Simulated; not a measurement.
# I2Au2, r2SCAN: a self-consistent calculation at fixed positions

Program: an electronic-structure code (development build), plane waves with its own PAW datasets. The cell is a known structure type with other elements put in, at an estimated volume. It was generated, and needn't be a real material.

## Input

Lengths are in Å, energies in eV and positions fractional. Keys for the starting density, mixing and convergence are left out.

```yaml
crystal:
  lattice:
    - [2.284917, 3.957588, 0.0]
    - [-2.284917, 3.957588, 0.0]
    - [0.0, 0.0, 7.467971]
  atoms:
    - { symbol: I, position: [0.33333, 0.33334, 0.0] }
    - { symbol: I, position: [0.66666, 0.66667, 0.5] }
    - { symbol: Au, position: [0.33333, 0.33334, 0.63] }
    - { symbol: Au, position: [0.66666, 0.66667, 0.13] }
kpoints:
  mp_grid: { grid: [5, 5, 3], shift: [0.0, 0.0, 0.0] }
magnetization:
  spin_polarized: false
scf:
  occupations: { method: methfessel_paxton, width: 0.1014 }
  lower_state_search: "off"
hamiltonian:
  pseudopotentials: { kind: paw }
  xc: r2scan
basis:
  ecutwfc: 500
```

## Result

- Free energy: -41382.6601 eV per cell, -10345.6650 eV per atom (its zero depends on the PAW datasets)
- Energy extrapolated to zero smearing: -41382.6599 eV per cell
- Valence electrons: 72
- k-points at the start of the run: 10
- Spin: not polarised

Electrons near each atom are the smooth valence density's integral over a sphere (radii in Å: I 1.40, Au 1.40). The spheres may overlap, only waves up to 11 Å⁻¹ are summed, and the values aren't ionic charges.

| Atom | Electrons |
|---|---|
| I 1 | 15.10 |
| I 2 | 15.10 |
| Au 3 | 17.79 |
| Au 4 | 17.79 |

Long-wave Fourier components of the smooth valence density, as the integral over the cell of the density times exp(-iG·r), in electrons:

| h k l | d, Å | Re | Im |
|---|---|---|---|
| 0 1 0 | 3.958 | -26.5 | 0.00 |
| 1 0 0 | 3.958 | -26.5 | 0.00 |
| 1 1 0 | 3.958 | -26.5 | 0.00 |
| 0 0 2 | 3.734 | 21.9 | -27.5 |
| 0 1 1 | 3.497 | 16.7 | -3.94 |
| 0 1 -1 | 3.497 | -16.7 | -3.94 |
| 1 0 1 | 3.497 | 16.7 | -3.94 |
| 1 0 -1 | 3.497 | -16.7 | -3.94 |
| 1 1 1 | 3.497 | -16.7 | 3.94 |
| 1 1 -1 | 3.497 | 16.7 | 3.94 |
| 0 1 2 | 2.716 | -8.53 | 10.7 |
| 0 1 -2 | 2.716 | -8.53 | -10.7 |
| 1 0 2 | 2.716 | -8.53 | 10.7 |
| 1 0 -2 | 2.716 | -8.53 | -10.7 |

This state isn't known to be the ground state.
